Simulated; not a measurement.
# SrTiO3, r2SCAN0: a self-consistent calculation at fixed positions

Program: an electronic-structure code (development build), plane waves with its own PAW datasets. The cell matches entry 9006864 of the Crystallography Open Database, at 0.970 times its volume per atom.

## Input

Lengths are in Å, energies in eV and positions fractional. Keys for the starting density, mixing and convergence are left out.

```yaml
crystal:
  lattice:
    - [3.86583736, 0.0, 0.0]
    - [0.0, 3.86583736, 0.0]
    - [0.0, 0.0, 3.86583736]
  atoms:
    - { symbol: Sr, position: [0.5, 0.5, 0.5] }
    - { symbol: Ti, position: [0.0, 0.0, 0.0] }
    - { symbol: O, position: [0.5, 0.0, 0.0] }
    - { symbol: O, position: [0.0, 0.5, 0.0] }
    - { symbol: O, position: [0.0, 0.0, 0.5] }
kpoints:
  mp_grid: { grid: [2, 2, 2], shift: [0, 0, 0] }
magnetization:
  spin_polarized: false
scf:
  occupations: { method: fermi_dirac }
hamiltonian:
  pseudopotentials: { kind: paw }
  xc: r2scan0
basis:
  ecutwfc: 500
```

## Result

The hybrid ran on the mesh above. Its free energy and density were then corrected to a 5×5×5 mesh, by adding the change that an r2SCAN run showed between the two meshes.

- Free energy: -7772.0305 eV per cell, -1554.4061 eV per atom (its zero depends on the PAW datasets)
- Valence electrons: 40
- k-points at the start of the run: 4
- Spin: not polarised

Electrons near each atom are the smooth valence density's integral over a sphere (radii in Å: Sr 1.40, Ti 1.40, O 0.95). The spheres may overlap, only waves up to 11 Å⁻¹ are summed, and the values aren't ionic charges.

| Atom | Electrons |
|---|---|
| Sr 1 | 8.06 |
| Ti 2 | 12.14 |
| O 3 | 5.83 |
| O 4 | 5.83 |
| O 5 | 5.83 |

Long-wave Fourier components of the smooth valence density, as its integral over the cell times exp(-iG·r), in electrons:

| h k l | d, Å | Re | Im |
|---|---|---|---|
| 0 0 1 | 3.866 | 7.56 | 0.00 |
| 0 1 0 | 3.866 | 7.56 | 0.00 |
| 1 0 0 | 3.866 | 7.56 | 0.00 |
| 0 1 1 | 2.734 | 6.36 | 0.00 |
| 0 1 -1 | 2.734 | 6.36 | 0.00 |
| 1 0 1 | 2.734 | 6.36 | 0.00 |
| 1 0 -1 | 2.734 | 6.36 | 0.00 |
| 1 1 0 | 2.734 | 6.36 | 0.00 |
| 1 -1 0 | 2.734 | 6.36 | 0.00 |
| 1 1 1 | 2.232 | -8.19 | 0.00 |
| 1 1 -1 | 2.232 | -8.19 | 0.00 |
| 1 -1 1 | 2.232 | -8.19 | 0.00 |
| 1 -1 -1 | 2.232 | -8.19 | 0.00 |
| 0 0 2 | 1.933 | 15.4 | 0.00 |

This state isn't known to be the ground state.
